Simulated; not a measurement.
# Sr2Mo2O8, r2SCAN: a self-consistent calculation at fixed positions

Program: an electronic-structure code (development build), plane waves with its own PAW datasets. The cell is strained, with displaced atoms. It was generated, and needn't be a real material.

## Input

Lengths are in Å, energies in eV and positions fractional. Keys for the starting density, mixing and convergence are left out.

```yaml
crystal:
  lattice:
    - [-0.029649, 5.524507, 0.079677]
    - [5.581538, -0.029649, -0.009505]
    - [2.786537, 2.658639, -6.004814]
  atoms:
    - { symbol: Sr, position: [0.904397, 0.630816, 0.737049] }
    - { symbol: Sr, position: [0.133092, 0.356687, 0.253499] }
    - { symbol: Mo, position: [0.373456, 0.121369, 0.752783] }
    - { symbol: Mo, position: [0.626017, 0.860936, 0.254841] }
    - { symbol: O, position: [0.146932, 0.271092, 0.896099] }
    - { symbol: O, position: [0.817167, 0.922303, 0.386879] }
    - { symbol: O, position: [0.423679, 0.793763, 0.894609] }
    - { symbol: O, position: [0.314716, 0.690168, 0.397524] }
    - { symbol: O, position: [0.852199, 0.718579, 0.092136] }
    - { symbol: O, position: [0.234642, 0.086844, 0.585234] }
    - { symbol: O, position: [0.586746, 0.171952, 0.089293] }
    - { symbol: O, position: [0.671815, 0.348332, 0.57511] }
kpoints:
  mp_grid: { grid: [4, 4, 3], shift: [0.0, 0.0, 0.0] }
magnetization:
  spin_polarized: false
scf:
  occupations: { method: gaussian, width: 0.2917 }
  lower_state_search: "off"
hamiltonian:
  pseudopotentials: { kind: paw }
  xc: r2scan
basis:
  ecutwfc: 500
```

## Result

- Free energy: -21605.5498 eV per cell, -1800.4625 eV per atom (its zero depends on the PAW datasets)
- Energy extrapolated to zero smearing: -21605.5498 eV per cell
- Valence electrons: 96
- k-points at the start of the run: 26
- Spin: not polarised

Electrons near each atom are the smooth valence density's integral over a sphere (radii in Å: Sr 1.40, Mo 1.40, O 0.95). The spheres may overlap, only waves up to 11 Å⁻¹ are summed, and the values aren't ionic charges.

| Atom | Electrons |
|---|---|
| Sr 1 | 7.97 |
| Sr 2 | 7.96 |
| Mo 3 | 14.58 |
| Mo 4 | 14.67 |
| O 5 | 5.79 |
| O 6 | 5.80 |
| O 7 | 5.74 |
| O 8 | 5.87 |
| O 9 | 5.74 |
| O 10 | 5.86 |
| O 11 | 5.78 |
| O 12 | 5.76 |

Long-wave Fourier components of the smooth valence density, as its integral over the cell times exp(-iG·r), in electrons:

| h k l | d, Å | Re | Im |
|---|---|---|---|
| 0 0 1 | 6.038 | -1.13 | -0.86 |
| 1 0 0 | 5.078 | -9.34 | -1.56 |
| 0 1 1 | 5.073 | 12.6 | -0.89 |
| 0 1 0 | 5.060 | 12.0 | 1.24 |
| 1 0 1 | 4.968 | 14.0 | 0.35 |
| 1 -1 0 | 3.947 | 1.24 | -1.07 |
| 1 1 1 | 3.905 | 0.23 | -0.37 |
| 1 -1 -1 | 3.339 | -28.4 | 4.45 |
| 1 1 0 | 3.307 | -26.6 | -0.59 |
| 1 0 -1 | 3.299 | -13.5 | 1.07 |
| 0 1 2 | 3.270 | -13.8 | -0.67 |
| 1 -1 1 | 3.269 | 25.1 | 0.59 |
| 0 1 -1 | 3.260 | -12.5 | 0.92 |
| 1 1 2 | 3.252 | 31.0 | 2.28 |

This state isn't known to be the ground state.
